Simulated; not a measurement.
# Zr8O16, r2SCAN +U: a self-consistent calculation at fixed positions

Program: an electronic-structure code (development build), plane waves with its own PAW datasets. The cell is a crystal's, with a point defect. It was generated, and needn't be a real material.

## Input

Lengths are in Å, energies in eV and positions fractional. Keys for the starting density, mixing and convergence are left out.

```yaml
crystal:
  lattice:
    - [0.0, 5.06923289, 5.06923289]
    - [5.06923289, 0.0, 5.06923289]
    - [5.06923289, 5.06923289, 0.0]
  atoms:
    - { symbol: Zr, position: [0.006184237, 0.006184237, 0.006184237] }
    - { symbol: Zr, position: [0.006184237, 0.006184237, 0.481447289] }
    - { symbol: Zr, position: [0.006184237, 0.481447289, 0.006184237] }
    - { symbol: Zr, position: [0.0, 0.5, 0.5] }
    - { symbol: Zr, position: [0.481447289, 0.006184237, 0.006184237] }
    - { symbol: Zr, position: [0.5, 0.0, 0.5] }
    - { symbol: Zr, position: [0.5, 0.5, 0.0] }
    - { symbol: Zr, position: [0.5, 0.5, 0.5] }
    - { symbol: O, position: [0.125, 0.125, 0.125] }
    - { symbol: O, position: [0.125, 0.125, 0.625] }
    - { symbol: O, position: [0.125, 0.625, 0.125] }
    - { symbol: O, position: [0.125, 0.625, 0.625] }
    - { symbol: O, position: [0.625, 0.125, 0.125] }
    - { symbol: O, position: [0.625, 0.125, 0.625] }
    - { symbol: O, position: [0.625, 0.625, 0.125] }
    - { symbol: O, position: [0.625, 0.625, 0.625] }
    - { symbol: O, position: [0.375, 0.375, 0.375] }
    - { symbol: O, position: [0.375, 0.375, 0.875] }
    - { symbol: O, position: [0.375, 0.875, 0.375] }
    - { symbol: O, position: [0.375, 0.875, 0.875] }
    - { symbol: O, position: [0.875, 0.375, 0.375] }
    - { symbol: O, position: [0.875, 0.375, 0.875] }
    - { symbol: O, position: [0.875, 0.875, 0.375] }
    - { symbol: O, position: [0.875, 0.875, 0.875], spin: 1.0 }
kpoints:
  mp_grid: { grid: [3, 3, 3], shift: [0.0, 0.0, 0.0] }
magnetization:
  spin_polarized: true
scf:
  occupations: { method: gaussian, width: 0.0613 }
hamiltonian:
  pseudopotentials: { kind: paw }
  xc: r2scan
  hubbard:
    projectors: all-electron-ortho-atomic
    sites: [{ species: O, l: p, u_eff: 7.17 }]
basis:
  ecutwfc: 500
total_charge: 1
```

## Result

- Free energy: -42671.2445 eV per cell, -1777.9685 eV per atom (its zero depends on the PAW datasets)
- Energy extrapolated to zero smearing: -42671.2445 eV per cell
- Valence electrons: 191
- k-points at the start of the run: 14 (the crystal's symmetry wasn't imposed)
- Spin: collinear
- Total spin moment of the cell: about 1.0 μB

Electrons near each atom are the smooth valence density's integral over a sphere (radii in Å: Zr 1.40, O 0.95). The spheres may overlap, only waves up to 11 Å⁻¹ are summed, and the values aren't ionic charges. The spin moments are the program's own, from other spheres that don't overlap.

| Atom | Electrons | Spin moment, μB |
|---|---|---|
| Zr 1 | 9.99 | 0.00 |
| Zr 2 | 9.99 | 0.00 |
| Zr 3 | 9.99 | 0.00 |
| Zr 4 | 9.93 | 0.00 |
| Zr 5 | 9.99 | 0.00 |
| Zr 6 | 9.94 | 0.00 |
| Zr 7 | 9.94 | 0.00 |
| Zr 8 | 9.94 | 0.00 |
| O 9 | 6.04 | 0.01 |
| O 10 | 5.92 | 0.00 |
| O 11 | 5.92 | 0.00 |
| O 12 | 5.91 | 0.06 |
| O 13 | 5.91 | 0.06 |
| O 14 | 5.92 | 0.00 |
| O 15 | 5.92 | 0.00 |
| O 16 | 5.94 | 0.00 |
| O 17 | 5.94 | 0.01 |
| O 18 | 5.95 | 0.00 |
| O 19 | 5.95 | 0.00 |
| O 20 | 5.95 | 0.00 |
| O 21 | 5.95 | 0.00 |
| O 22 | 5.95 | 0.00 |
| O 23 | 5.95 | 0.00 |
| O 24 | 5.61 | 0.83 |

Long-wave Fourier components of the smooth valence density, as its integral over the cell times exp(-iG·r), in electrons:

| h k l | d, Å | Re | Im |
|---|---|---|---|
| 0 0 1 | 5.853 | -0.17 | -2.25 |
| 0 1 0 | 5.853 | -0.17 | -2.25 |
| 1 0 0 | 5.853 | -0.17 | -2.25 |
| 1 1 1 | 5.853 | 0.17 | -2.25 |
| 0 1 1 | 5.069 | 0.00 | -2.74 |
| 1 0 1 | 5.069 | 0.00 | -2.87 |
| 1 1 0 | 5.069 | 0.00 | -2.87 |
| 0 1 -1 | 3.584 | -0.23 | 0.00 |
| 1 0 -1 | 3.584 | -0.09 | 0.00 |
| 1 1 2 | 3.584 | 0.09 | 0.00 |
| 1 2 1 | 3.584 | 0.09 | 0.00 |
| 1 -1 0 | 3.584 | -0.09 | 0.00 |
| 2 1 1 | 3.584 | 0.23 | 0.00 |
| 0 1 2 | 3.057 | -0.04 | -0.56 |

This state isn't known to be the ground state.
